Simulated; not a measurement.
# Sc2Au2Se2, r2SCAN: a self-consistent calculation at fixed positions

Program: an electronic-structure code (development build), plane waves with its own PAW datasets. The cell is a known structure type with other elements put in, at an estimated volume. It was generated, and needn't be a real material.

## Input

Lengths are in Å, energies in eV and positions fractional. Keys for the starting density, mixing and convergence are left out.

```yaml
crystal:
  lattice:
    - [2.948801, 3.671968, 0.0]
    - [2.948801, -3.671968, 0.0]
    - [0.0, 0.0, -6.099677]
  atoms:
    - { symbol: Sc, position: [0.373, 0.627, 0.75] }
    - { symbol: Sc, position: [0.627, 0.373, 0.25] }
    - { symbol: Au, position: [0.0, 0.0, 0.0] }
    - { symbol: Au, position: [0.0, 0.0, 0.5] }
    - { symbol: Se, position: [0.792, 0.208, 0.75] }
    - { symbol: Se, position: [0.208, 0.792, 0.25] }
kpoints:
  mp_grid: { grid: [4, 4, 3], shift: [0.5, 0.5, 0.5] }
magnetization:
  spin_polarized: false
scf:
  occupations: { method: fermi_dirac }
  lower_state_search: "off"
hamiltonian:
  pseudopotentials: { kind: paw }
  xc: r2scan
basis:
  ecutwfc: 500
```

## Result

- Free energy: -41563.9957 eV per cell, -6927.3326 eV per atom (its zero depends on the PAW datasets)
- Energy extrapolated to zero smearing: -41563.9334 eV per cell
- Valence electrons: 92
- k-points at the start of the run: 12
- Spin: not polarised

Electrons near each atom are the smooth valence density's integral over a sphere (radii in Å: Sc 1.40, Au 1.40, Se 1.40). The spheres may overlap, only waves up to 11 Å⁻¹ are summed, and the values aren't ionic charges.

| Atom | Electrons |
|---|---|
| Sc 1 | 9.27 |
| Sc 2 | 9.27 |
| Au 3 | 18.44 |
| Au 4 | 18.44 |
| Se 5 | 15.90 |
| Se 6 | 15.90 |

Long-wave Fourier components of the smooth valence density, as its integral over the cell times exp(-iG·r), in electrons:

| h k l | d, Å | Re | Im |
|---|---|---|---|
| 0 1 0 | 4.598 | 25.9 | 0.00 |
| 1 0 0 | 4.598 | 25.9 | 0.00 |
| 1 -1 0 | 3.672 | 5.96 | 0.00 |
| 0 1 1 | 3.672 | 13.1 | 0.00 |
| 0 1 -1 | 3.672 | -13.1 | 0.00 |
| 1 0 1 | 3.672 | -13.1 | 0.00 |
| 1 0 -1 | 3.672 | 13.1 | 0.00 |
| 1 -1 1 | 3.146 | -24.0 | 0.00 |
| 1 -1 -1 | 3.146 | 24.0 | 0.00 |
| 0 0 2 | 3.050 | -10.9 | 0.00 |
| 1 1 0 | 2.949 | 56.8 | 0.00 |
| 0 1 2 | 2.542 | 22.2 | 0.00 |
| 0 1 -2 | 2.542 | 22.2 | 0.00 |
| 1 0 2 | 2.542 | 22.2 | 0.00 |

This state isn't known to be the ground state.
